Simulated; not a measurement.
# O2Ho2Se, r2SCAN: a self-consistent calculation at fixed positions

Program: an electronic-structure code (development build), plane waves with its own PAW datasets. The cell is strained, with displaced atoms. It was generated, and needn't be a real material.

## Input

Lengths are in Å, energies in eV and positions fractional. Keys for the starting density, mixing and convergence are left out.

```yaml
crystal:
  lattice:
    - [3.884611, -0.003744, -0.015054]
    - [-1.945548, 3.378177, -0.000574]
    - [-0.026755, -0.016626, 6.978432]
  atoms:
    - { symbol: O, position: [0.341891, 0.600923, 0.67198] }
    - { symbol: O, position: [0.643865, 0.303704, 0.411671] }
    - { symbol: Ho, position: [0.367055, 0.646071, 0.298552] }
    - { symbol: Ho, position: [0.643937, 0.330849, 0.697409] }
    - { symbol: Se, position: [0.956219, 0.012626, 0.019503] }
kpoints:
  mp_grid: { grid: [5, 5, 3], shift: [0.0, 0.5, 0.0] }
magnetization:
  spin_polarized: false
scf:
  occupations: { method: fermi_dirac }
  lower_state_search: standard
hamiltonian:
  pseudopotentials: { kind: paw }
  xc: r2scan
basis:
  ecutwfc: 500
```

## Result

- Free energy: -29280.0932 eV per cell, -5856.0186 eV per atom (its zero depends on the PAW datasets)
- Energy extrapolated to zero smearing: -29279.7578 eV per cell
- Valence electrons: 70
- k-points at the start of the run: 38
- Spin: not polarised

Electrons near each atom are the smooth valence density's integral over a sphere (radii in Å: O 0.95, Ho 1.40, Se 1.40). The spheres may overlap, only waves up to 11 Å⁻¹ are summed, and the values aren't ionic charges.

| Atom | Electrons |
|---|---|
| O 1 | 5.76 |
| O 2 | 5.78 |
| Ho 3 | 18.84 |
| Ho 4 | 19.34 |
| Se 5 | 15.10 |

Long-wave Fourier components of the smooth valence density, as its integral over the cell times exp(-iG·r), in electrons:

| h k l | d, Å | Re | Im |
|---|---|---|---|
| 0 0 1 | 6.978 | -4.62 | 0.10 |
| 0 0 2 | 3.489 | -12.8 | -3.25 |
| 0 1 0 | 3.376 | -9.81 | -3.85 |
| 1 -1 0 | 3.370 | -0.18 | 5.79 |
| 1 0 0 | 3.364 | -13.2 | 3.58 |
| 0 1 -1 | 3.045 | 1.86 | 4.41 |
| 1 0 -1 | 3.041 | 33.8 | 2.57 |
| 1 -1 -1 | 3.040 | -4.01 | 7.82 |
| 0 1 1 | 3.034 | 35.4 | -0.02 |
| 1 -1 1 | 3.030 | 33.9 | 2.13 |
| 1 0 1 | 3.020 | 5.57 | 0.00 |
| 1 0 -2 | 2.433 | 15.0 | 8.10 |
| 0 1 -2 | 2.432 | 26.7 | -1.75 |
| 1 -1 -2 | 2.429 | 18.8 | 0.92 |

This state isn't known to be the ground state.
